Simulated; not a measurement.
# CdSnNa2S4, PBEsol: a self-consistent calculation at fixed positions

Program: an electronic-structure code (development build), plane waves with its own PAW datasets. The cell is strained, with displaced atoms. It was generated, and needn't be a real material.

## Input

Lengths are in Å, energies in eV and positions fractional. Keys for the starting density, mixing and convergence are left out.

```yaml
crystal:
  lattice:
    - [4.652711, 4.762525, 0.01444]
    - [4.613788, -4.724176, -0.007426]
    - [4.636804, 0.008351, -4.739538]
  atoms:
    - { symbol: Cd, position: [0.023547, 0.995823, 0.47354] }
    - { symbol: Sn, position: [0.264522, 0.730923, 0.037069] }
    - { symbol: Na, position: [0.777234, 0.214331, 0.977313] }
    - { symbol: Na, position: [0.540474, 0.44038, 0.533932] }
    - { symbol: S, position: [0.586637, 0.831113, 0.971384] }
    - { symbol: S, position: [0.196801, 0.432687, 0.962901] }
    - { symbol: S, position: [0.35899, 0.08093, 0.545019] }
    - { symbol: S, position: [0.923981, 0.67375, 0.424356] }
kpoints:
  mp_grid: { grid: [4, 4, 4], shift: [0.5, 0.5, 0.0] }
magnetization:
  spin_polarized: false
scf:
  occupations: { method: fermi_dirac }
  lower_state_search: "off"
hamiltonian:
  pseudopotentials: { kind: paw }
  xc: pbesol
basis:
  ecutwfc: 420
```

## Result

- Free energy: -20628.9273 eV per cell, -2578.6159 eV per atom (its zero depends on the PAW datasets)
- Energy extrapolated to zero smearing: -20628.9273 eV per cell
- Valence electrons: 76
- k-points at the start of the run: 32
- Spin: not polarised

Electrons near each atom are the smooth valence density's integral over a sphere (radii in Å: Cd 1.40, Sn 1.40, Na 1.40, S 1.32). The spheres may overlap, only waves up to 11 Å⁻¹ are summed, and the values aren't ionic charges.

| Atom | Electrons |
|---|---|
| Cd 1 | 18.68 |
| Sn 2 | 12.88 |
| Na 3 | 8.17 |
| Na 4 | 8.40 |
| S 5 | 5.71 |
| S 6 | 5.33 |
| S 7 | 5.24 |
| S 8 | 5.46 |

Long-wave Fourier components of the smooth valence density, as the integral over the cell of the density times exp(-iG·r), in electrons:

| h k l | d, Å | Re | Im |
|---|---|---|---|
| 1 0 0 | 5.457 | 8.43 | -7.78 |
| 1 0 1 | 5.441 | -14.3 | -10.3 |
| 0 1 1 | 5.427 | -6.89 | 4.13 |
| 0 1 0 | 5.410 | 10.3 | 5.24 |
| 1 -1 0 | 4.743 | 4.79 | -2.16 |
| 0 0 1 | 4.743 | -5.49 | -1.51 |
| 1 1 1 | 4.633 | -4.60 | -1.30 |
| 1 -1 -1 | 3.362 | -31.9 | 23.1 |
| 1 -1 1 | 3.346 | -34.6 | 22.7 |
| 2 0 1 | 3.328 | -34.8 | 0.21 |
| 1 1 2 | 3.314 | 24.0 | -2.26 |
| 1 1 0 | 3.314 | 26.3 | 1.04 |
| 0 2 1 | 3.301 | -35.2 | 0.61 |
| 2 -1 0 | 2.864 | 7.51 | 0.86 |

This state isn't known to be the ground state.
